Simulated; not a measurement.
# Ca2Sb2Cu2, PBE: a self-consistent calculation at fixed positions

Program: an electronic-structure code (development build), plane waves with its own PAW datasets. The cell is strained, with displaced atoms. It was generated, and needn't be a real material.

## Input

Lengths are in Å, energies in eV and positions fractional. Keys for the starting density, mixing and convergence are left out.

```yaml
crystal:
  lattice:
    - [4.509641, -0.026623, -0.016911]
    - [-2.277877, 3.979056, -0.021174]
    - [-0.03095, -0.062615, 7.884987]
  atoms:
    - { symbol: Ca, position: [0.996693, 0.007344, 0.987973] }
    - { symbol: Ca, position: [0.001499, 0.983676, 0.50665] }
    - { symbol: Sb, position: [0.318719, 0.652301, 0.733824] }
    - { symbol: Sb, position: [0.661511, 0.360843, 0.260572] }
    - { symbol: Cu, position: [0.359245, 0.640623, 0.236966] }
    - { symbol: Cu, position: [0.618948, 0.282024, 0.752466] }
kpoints:
  mp_grid: { grid: [5, 5, 3], shift: [0.5, 0.0, 0.0] }
magnetization:
  spin_polarized: false
scf:
  occupations: { method: fermi_dirac }
  lower_state_search: "off"
hamiltonian:
  pseudopotentials: { kind: paw }
  xc: pbe
basis:
  ecutwfc: 420
```

## Result

- Free energy: -29856.5111 eV per cell, -4976.0852 eV per atom (its zero depends on the PAW datasets)
- Energy extrapolated to zero smearing: -29856.5036 eV per cell
- Valence electrons: 88
- k-points at the start of the run: 38
- Spin: not polarised

Electrons near each atom are the smooth valence density's integral over a sphere (radii in Å: Ca 1.40, Sb 1.40, Cu 1.40). The spheres may overlap, only waves up to 11 Å⁻¹ are summed, and the values aren't ionic charges.

| Atom | Electrons |
|---|---|
| Ca 1 | 8.41 |
| Ca 2 | 8.44 |
| Sb 3 | 13.30 |
| Sb 4 | 13.28 |
| Cu 5 | 18.55 |
| Cu 6 | 18.49 |

Long-wave Fourier components of the smooth valence density, as the integral over the cell of the density times exp(-iG·r), in electrons:

| h k l | d, Å | Re | Im |
|---|---|---|---|
| 0 0 1 | 7.884 | -0.56 | 1.04 |
| 0 1 0 | 3.965 | -13.2 | -2.42 |
| 0 0 2 | 3.942 | -39.8 | -2.43 |
| 1 -1 0 | 3.940 | -6.85 | 0.80 |
| 1 0 0 | 3.900 | -18.7 | -2.08 |
| 0 1 -1 | 3.565 | -11.1 | -8.74 |
| 1 -1 1 | 3.526 | 10.6 | -4.28 |
| 1 -1 -1 | 3.523 | -9.88 | 8.15 |
| 0 1 1 | 3.521 | 11.5 | 7.64 |
| 1 0 -1 | 3.516 | 4.66 | -0.54 |
| 1 0 1 | 3.476 | -5.17 | 0.00 |
| 0 1 -2 | 2.817 | 27.7 | 1.05 |
| 1 0 -2 | 2.793 | 41.9 | 0.03 |
| 1 -1 2 | 2.788 | 32.0 | 0.01 |

This state isn't known to be the ground state.
